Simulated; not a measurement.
# H8S8, PBE: a self-consistent calculation at fixed positions

Program: an electronic-structure code (development build), plane waves with its own PAW datasets. The cell is a known structure type with other elements put in, at an estimated volume. It was generated, and needn't be a real material.

## Input

Lengths are in Å, energies in eV and positions fractional. Keys for the starting density, mixing and convergence are left out.

```yaml
crystal:
  lattice:
    - [4.363618, 4.080101, 0.0]
    - [4.363618, -4.080101, 0.0]
    - [1.691233, 0.0, -7.584817]
  atoms:
    - { symbol: H, position: [0.79268, 0.20358, 0.94511] }
    - { symbol: H, position: [0.79642, 0.20732, 0.55489] }
    - { symbol: H, position: [0.20732, 0.79642, 0.05489] }
    - { symbol: H, position: [0.20358, 0.79268, 0.44511] }
    - { symbol: H, position: [0.43821, 0.24135, 0.87389] }
    - { symbol: H, position: [0.75865, 0.56179, 0.62611] }
    - { symbol: H, position: [0.56179, 0.75865, 0.12611] }
    - { symbol: H, position: [0.24135, 0.43821, 0.37389] }
    - { symbol: S, position: [0.946, 0.054, 0.75] }
    - { symbol: S, position: [0.054, 0.946, 0.25] }
    - { symbol: S, position: [0.4464, 0.5536, 0.75] }
    - { symbol: S, position: [0.5536, 0.4464, 0.25] }
    - { symbol: S, position: [0.4948, 0.1028, 0.6597] }
    - { symbol: S, position: [0.8972, 0.5052, 0.8403] }
    - { symbol: S, position: [0.5052, 0.8972, 0.3403] }
    - { symbol: S, position: [0.1028, 0.4948, 0.1597] }
kpoints:
  mp_grid: { grid: [3, 3, 3], shift: [0.5, 0.5, 0.0] }
magnetization:
  spin_polarized: false
scf:
  occupations: { method: cold, width: 0.1205 }
  lower_state_search: "off"
hamiltonian:
  pseudopotentials: { kind: paw }
  xc: pbe
basis:
  ecutwfc: 420
```

## Result

- Free energy: -7326.6869 eV per cell, -457.9179 eV per atom (its zero depends on the PAW datasets)
- Energy extrapolated to zero smearing: -7326.6856 eV per cell
- Valence electrons: 56
- k-points at the start of the run: 10
- Spin: not polarised

Electrons near each atom are the smooth valence density's integral over a sphere (radii in Å: H 0.66, S 1.32). The spheres may overlap, only waves up to 11 Å⁻¹ are summed, and the values aren't ionic charges.

| Atom | Electrons |
|---|---|
| H 1 | 0.46 |
| H 2 | 0.46 |
| H 3 | 0.46 |
| H 4 | 0.46 |
| H 5 | 0.47 |
| H 6 | 0.47 |
| H 7 | 0.47 |
| H 8 | 0.47 |
| S 9 | 4.90 |
| S 10 | 4.90 |
| S 11 | 4.90 |
| S 12 | 4.90 |
| S 13 | 4.90 |
| S 14 | 4.90 |
| S 15 | 4.90 |
| S 16 | 4.90 |

Long-wave Fourier components of the smooth valence density, as its integral over the cell times exp(-iG·r), in electrons:

| h k l | d, Å | Re | Im |
|---|---|---|---|
| 0 1 0 | 5.893 | -2.54 | 0.00 |
| 1 0 0 | 5.893 | -2.54 | 0.00 |
| 0 1 1 | 5.035 | -1.46 | 0.00 |
| 1 0 1 | 5.035 | 1.46 | 0.00 |
| 0 1 -1 | 4.347 | -12.1 | 0.00 |
| 1 0 -1 | 4.347 | 12.1 | 0.00 |
| 1 1 0 | 4.259 | 4.49 | 0.00 |
| 1 -1 0 | 4.080 | -1.22 | 0.00 |
| 0 0 2 | 3.792 | -17.9 | 0.00 |
| 1 -1 1 | 3.593 | -0.11 | 0.00 |
| 1 -1 -1 | 3.593 | 0.11 | 0.00 |
| 0 1 2 | 3.433 | -0.91 | 0.00 |
| 1 0 2 | 3.433 | -0.91 | 0.00 |
| 1 1 2 | 3.199 | -1.63 | 0.00 |

This state isn't known to be the ground state.
